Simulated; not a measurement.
# Ir2LiO6Ag3, a composed functional: a self-consistent calculation at fixed positions

Program: an electronic-structure code (development build), plane waves with its own PAW datasets. The cell matches entry 7700108 of the Crystallography Open Database, at 1.006 times its volume per atom.

## Input

Lengths are in Å, energies in eV and positions fractional. Keys for the starting density, mixing and convergence are left out.

```yaml
crystal:
  lattice:
    - [2.648366, 4.583732, 0.0]
    - [2.648366, -4.583732, 0.0]
    - [1.802975, 0.0, -6.260909]
  atoms:
    - { symbol: Ir, position: [0.3339, 0.6661, 0.0] }
    - { symbol: Ir, position: [0.6661, 0.3339, 0.0] }
    - { symbol: Li, position: [0.0, 0.0, 0.0] }
    - { symbol: O, position: [0.405, 0.405, 0.81] }
    - { symbol: O, position: [0.595, 0.595, 0.19] }
    - { symbol: O, position: [0.727, 0.063, 0.834] }
    - { symbol: O, position: [0.937, 0.273, 0.166] }
    - { symbol: O, position: [0.273, 0.937, 0.166] }
    - { symbol: O, position: [0.063, 0.727, 0.834] }
    - { symbol: Ag, position: [0.832, 0.168, 0.5] }
    - { symbol: Ag, position: [0.168, 0.832, 0.5] }
    - { symbol: Ag, position: [0.5, 0.5, 0.5] }
kpoints:
  mp_grid: { grid: [4, 4, 3], shift: [0.5, 0.5, 0.0] }
magnetization:
  spin_polarized: false
scf:
  occupations: { method: fermi_dirac, width: 0.0134 }
  lower_state_search: "off"
hamiltonian:
  pseudopotentials: { kind: paw }
  xc: { exchange: r2scan, correlation: pbesol }
total_charge: -1
basis:
  ecutwfc: 500
```

## Result

- Free energy: -50368.4486 eV per cell, -4197.3707 eV per atom (its zero depends on the PAW datasets)
- Energy extrapolated to zero smearing: -50368.4455 eV per cell
- Valence electrons: 131
- k-points at the start of the run: 16
- Spin: not polarised

Electrons near each atom are the smooth valence density's integral over a sphere (radii in Å: Ir 1.40, Li 1.40, O 0.95, Ag 1.40). The spheres may overlap, only waves up to 11 Å⁻¹ are summed, and the values aren't ionic charges.

| Atom | Electrons |
|---|---|
| Ir 1 | 16.23 |
| Ir 2 | 16.23 |
| Li 3 | 3.53 |
| O 4 | 5.76 |
| O 5 | 5.76 |
| O 6 | 5.75 |
| O 7 | 5.75 |
| O 8 | 5.75 |
| O 9 | 5.75 |
| Ag 10 | 18.17 |
| Ag 11 | 18.17 |
| Ag 12 | 18.48 |

Long-wave Fourier components of the smooth valence density, as its integral over the cell times exp(-iG·r), in electrons:

| h k l | d, Å | Re | Im |
|---|---|---|---|
| 0 0 1 | 6.261 | -3.58 | 0.00 |
| 1 -1 0 | 4.584 | -11.4 | 0.00 |
| 0 1 0 | 4.450 | -11.4 | 0.00 |
| 1 0 0 | 4.450 | -11.4 | 0.00 |
| 0 1 1 | 4.130 | -9.14 | 0.00 |
| 1 0 1 | 4.130 | -9.14 | 0.00 |
| 1 -1 1 | 3.699 | -10.4 | 0.00 |
| 1 -1 -1 | 3.699 | -10.4 | 0.00 |
| 0 1 -1 | 3.272 | -7.69 | 0.00 |
| 1 0 -1 | 3.272 | -7.69 | 0.00 |
| 0 0 2 | 3.131 | 45.7 | 0.00 |
| 0 1 2 | 2.913 | -7.23 | 0.00 |
| 1 0 2 | 2.913 | -7.23 | 0.00 |
| 1 1 1 | 2.624 | -32.5 | 0.00 |

This state isn't known to be the ground state.
